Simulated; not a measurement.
# AmO2, r2SCAN: a self-consistent calculation at fixed positions

Program: an electronic-structure code (development build), plane waves with its own PAW datasets. The cell matches entry 9008998 of the Crystallography Open Database, at 1.007 times its volume per atom.

## Input

Lengths are in Å, energies in eV and positions fractional. Keys for the starting density, mixing and convergence are left out.

```yaml
crystal:
  lattice:
    - [0.0, 2.693965, 2.693965]
    - [2.693965, 0.0, 2.693965]
    - [2.693965, 2.693965, 0.0]
  atoms:
    - { symbol: Am, position: [0.0, 0.0, 0.0] }
    - { symbol: O, position: [0.25, 0.25, 0.25] }
    - { symbol: O, position: [0.75, 0.75, 0.75] }
kpoints:
  mp_grid: { grid: [6, 6, 6], shift: [0.0, 0.0, 0.0] }
magnetization:
  spin_polarized: false
scf:
  occupations: { method: fermi_dirac }
  lower_state_search: standard
hamiltonian:
  pseudopotentials: { kind: paw }
  xc: r2scan
basis:
  ecutwfc: 500
```

## Result

- Free energy: -16758.7005 eV per cell, -5586.2335 eV per atom (its zero depends on the PAW datasets)
- Energy extrapolated to zero smearing: -16758.6053 eV per cell
- Valence electrons: 29
- k-points at the start of the run: 112 (the crystal's symmetry wasn't imposed)
- Spin: not polarised

Electrons near each atom are the smooth valence density's integral over a sphere (radii in Å: Am 1.40, O 0.95). The spheres may overlap, only waves up to 11 Å⁻¹ are summed, and the values aren't ionic charges.

| Atom | Electrons |
|---|---|
| Am 1 | 14.37 |
| O 2 | 5.73 |
| O 3 | 5.73 |

Long-wave Fourier components of the smooth valence density, as the integral over the cell of the density times exp(-iG·r), in electrons:

| h k l | d, Å | Re | Im |
|---|---|---|---|
| 0 0 1 | 3.111 | 8.88 | 0.00 |
| 0 1 0 | 3.111 | 8.88 | 0.00 |
| 1 0 0 | 3.111 | 8.88 | 0.00 |
| 1 1 1 | 3.111 | 8.88 | 0.00 |
| 0 1 1 | 2.694 | -0.96 | 0.00 |
| 1 0 1 | 2.694 | -0.96 | 0.00 |
| 1 1 0 | 2.694 | -0.96 | 0.00 |
| 0 1 -1 | 1.905 | 9.71 | 0.00 |
| 1 0 -1 | 1.905 | 9.71 | 0.00 |
| 1 1 2 | 1.905 | 9.71 | 0.00 |
| 1 2 1 | 1.905 | 9.71 | 0.00 |
| 1 -1 0 | 1.905 | 9.71 | 0.00 |
| 2 1 1 | 1.905 | 9.71 | 0.00 |
| 1 1 -1 | 1.625 | 2.63 | 0.00 |

This state isn't known to be the ground state.
